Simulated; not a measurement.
# GaP, PBE0 with spin-orbit coupling: a self-consistent calculation at fixed positions

Program: an electronic-structure code (development build), plane waves with its own PAW datasets. The cell is a known structure type with other elements put in, at an estimated volume. It was generated, and needn't be a real material.

## Input

Lengths are in Å, energies in eV and positions fractional. Keys for the starting density, mixing and convergence are left out.

```yaml
crystal:
  lattice:
    - [0.0, 2.755937, 2.755937]
    - [2.755937, 0.0, 2.755937]
    - [2.755937, 2.755937, 0.0]
  atoms:
    - { symbol: Ga, position: [0.0, 0.0, 0.0] }
    - { symbol: P, position: [0.25, 0.25, 0.25] }
kpoints:
  mp_grid: { grid: [3, 3, 3], shift: [0, 0, 0] }
magnetization:
  noncollinear: true
  spin_orbit: true
scf:
  occupations: { method: cold, width: 0.0472 }
hamiltonian:
  pseudopotentials: { kind: paw_fr }
  xc: pbe0
basis:
  ecutwfc: 420
```

## Result

The hybrid ran on the mesh above. Its free energy and density were then corrected to a 6×6×6 mesh, by adding the change that a PBE run showed between the two meshes.

- Free energy: -4540.2111 eV per cell, -2270.1056 eV per atom (its zero depends on the PAW datasets)
- Valence electrons: 18
- k-points at the start of the run: 4
- Spin: spinor wavefunctions, with every site's spin moment under 0.01 μB

Electrons near each atom are the smooth valence density's integral over a sphere (radii in Å: Ga 1.40, P 1.39). The spheres may overlap, only waves up to 11 Å⁻¹ are summed, and the values aren't ionic charges.

| Atom | Electrons |
|---|---|
| Ga 1 | 12.21 |
| P 2 | 4.64 |

Long-wave Fourier components of the smooth valence density, as its integral over the cell times exp(-iG·r), in electrons:

| h k l | d, Å | Re | Im |
|---|---|---|---|
| 0 0 1 | 3.182 | 9.35 | -2.06 |
| 0 1 0 | 3.182 | 9.35 | -2.06 |
| 1 0 0 | 3.182 | 9.35 | -2.06 |
| 1 1 1 | 3.182 | 9.35 | 2.06 |
| 0 1 1 | 2.756 | 7.19 | 0.00 |
| 1 0 1 | 2.756 | 7.19 | 0.00 |
| 1 1 0 | 2.756 | 7.19 | 0.00 |
| 0 1 -1 | 1.949 | 7.03 | 0.00 |
| 1 0 -1 | 1.949 | 7.03 | 0.00 |
| 1 1 2 | 1.949 | 7.03 | 0.00 |
| 1 2 1 | 1.949 | 7.03 | 0.00 |
| 1 -1 0 | 1.949 | 7.03 | 0.00 |
| 2 1 1 | 1.949 | 7.03 | 0.00 |
| 1 1 -1 | 1.662 | 5.90 | 0.14 |

This state isn't known to be the ground state.
